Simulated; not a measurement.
# CuLaO2Rh3Lu3, PBE: a self-consistent calculation at fixed positions

Program: an electronic-structure code (development build), plane waves with its own PAW datasets. The cell is a stack of two films. It was generated, and needn't be a real material.

## Input

Lengths are in Å, energies in eV and positions fractional. Keys for the starting density, mixing and convergence are left out.

```yaml
crystal:
  lattice:
    - [3.628134, 0.006736, 0.000897]
    - [-0.010182, -5.478545, 0.004066]
    - [0.002611, -0.007831, 10.536079]
  atoms:
    - { symbol: Cu, position: [0.692699, 0.026817, 0.182546] }
    - { symbol: La, position: [0.194334, 0.530313, 0.172882] }
    - { symbol: O, position: [0.692685, 0.303486, 0.253064] }
    - { symbol: O, position: [0.696829, 0.745062, 0.106337] }
    - { symbol: Rh, position: [0.174535, 0.956953, 0.503975] }
    - { symbol: Rh, position: [0.200374, 0.453588, 0.686785] }
    - { symbol: Rh, position: [0.180704, 0.945399, 0.872513] }
    - { symbol: Lu, position: [0.685287, 0.440818, 0.50102] }
    - { symbol: Lu, position: [0.707476, 0.952728, 0.684363] }
    - { symbol: Lu, position: [0.704641, 0.441608, 0.869347] }
kpoints:
  mp_grid: { grid: [5, 4, 2], shift: [0.5, 0.5, 0.5] }
magnetization:
  spin_polarized: true
scf:
  occupations: { method: fermi_dirac, width: 0.0219 }
hamiltonian:
  pseudopotentials: { kind: paw }
  xc: pbe
basis:
  ecutwfc: 420
```

## Result

- Free energy: -77419.8363 eV per cell, -7741.9836 eV per atom (its zero depends on the PAW datasets)
- Energy extrapolated to zero smearing: -77419.8325 eV per cell
- Valence electrons: 168
- k-points at the start of the run: 20
- Spin: collinear, with every site's spin moment under 0.01 μB

Electrons near each atom are the smooth valence density's integral over a sphere (radii in Å: Cu 1.40, La 1.40, O 0.95, Rh 1.40, Lu 1.40). The spheres may overlap, only waves up to 11 Å⁻¹ are summed, and the values aren't ionic charges.

| Atom | Electrons |
|---|---|
| Cu 1 | 19.68 |
| La 2 | 8.42 |
| O 3 | 5.77 |
| O 4 | 5.75 |
| Rh 5 | 16.13 |
| Rh 6 | 16.35 |
| Rh 7 | 16.07 |
| Lu 8 | 22.88 |
| Lu 9 | 23.16 |
| Lu 10 | 22.91 |

Long-wave Fourier components of the smooth valence density, as its integral over the cell times exp(-iG·r), in electrons:

| h k l | d, Å | Re | Im |
|---|---|---|---|
| 0 0 1 | 10.536 | -11.8 | 31.8 |
| 0 1 0 | 5.479 | 1.78 | -5.78 |
| 0 0 2 | 5.268 | -10.8 | -15.6 |
| 0 1 1 | 4.864 | -0.52 | -0.70 |
| 0 1 -1 | 4.858 | 5.48 | 10.6 |
| 0 1 2 | 3.800 | -6.19 | -15.8 |
| 0 1 -2 | 3.795 | -22.8 | 21.0 |
| 1 0 0 | 3.628 | -10.2 | 38.8 |
| 0 0 3 | 3.512 | -47.1 | 16.2 |
| 1 0 1 | 3.431 | 5.17 | 7.62 |
| 1 0 -1 | 3.430 | -5.76 | -2.26 |
| 1 -1 0 | 3.030 | -5.93 | -13.1 |
| 1 1 0 | 3.020 | 18.9 | -1.23 |
| 1 0 2 | 2.989 | 11.9 | -4.22 |

This state isn't known to be the ground state.
